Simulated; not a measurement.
# MnRh, a composed functional: a self-consistent calculation at fixed positions

Program: an electronic-structure code (development build), plane waves with its own PAW datasets. The cell is a known structure type with other elements put in, at an estimated volume. It was generated, and needn't be a real material.

## Input

Lengths are in Å, energies in eV and positions fractional. Keys for the starting density, mixing and convergence are left out.

```yaml
crystal:
  lattice:
    - [2.761194, 0.0, 0.0]
    - [0.0, 2.761194, 0.0]
    - [0.0, 0.0, 3.583594]
  atoms:
    - { symbol: Mn, position: [0.0, 0.0, 0.0] }
    - { symbol: Rh, position: [0.5, 0.5, 0.5] }
kpoints:
  mp_grid: { grid: [6, 6, 5], shift: [0.0, 0.0, 0.0] }
magnetization:
  spin_polarized: false
scf:
  occupations: { method: fermi_dirac }
  lower_state_search: "off"
hamiltonian:
  pseudopotentials: { kind: paw }
  xc: { exchange: b88, correlation: pbe }
basis:
  ecutwfc: 420
```

## Result

- Free energy: -10325.3822 eV per cell, -5162.6911 eV per atom (its zero depends on the PAW datasets)
- Energy extrapolated to zero smearing: -10325.3127 eV per cell
- Valence electrons: 32
- k-points at the start of the run: 30
- Spin: not polarised

Electrons near each atom are the smooth valence density's integral over a sphere (radii in Å: Mn 1.40, Rh 1.40). The spheres may overlap, only waves up to 11 Å⁻¹ are summed, and the values aren't ionic charges.

| Atom | Electrons |
|---|---|
| Mn 1 | 14.62 |
| Rh 2 | 16.36 |

Long-wave Fourier components of the smooth valence density, as the integral over the cell of the density times exp(-iG·r), in electrons:

| h k l | d, Å | Re | Im |
|---|---|---|---|
| 0 0 1 | 3.584 | -0.69 | 0.00 |
| 0 1 0 | 2.761 | -0.08 | 0.00 |
| 1 0 0 | 2.761 | -0.08 | 0.00 |
| 0 1 1 | 2.187 | 15.7 | 0.00 |
| 0 1 -1 | 2.187 | 15.7 | 0.00 |
| 1 0 1 | 2.187 | 15.7 | 0.00 |
| 1 0 -1 | 2.187 | 15.7 | 0.00 |
| 1 1 0 | 1.952 | 13.6 | 0.00 |
| 1 -1 0 | 1.952 | 13.6 | 0.00 |
| 0 0 2 | 1.792 | 12.1 | 0.00 |
| 1 1 1 | 1.714 | 1.17 | 0.00 |
| 1 1 -1 | 1.714 | 1.17 | 0.00 |
| 1 -1 1 | 1.714 | 1.17 | 0.00 |
| 1 -1 -1 | 1.714 | 1.17 | 0.00 |

This state isn't known to be the ground state. Spin polarisation was switched off, and a magnetic state may lie much lower.
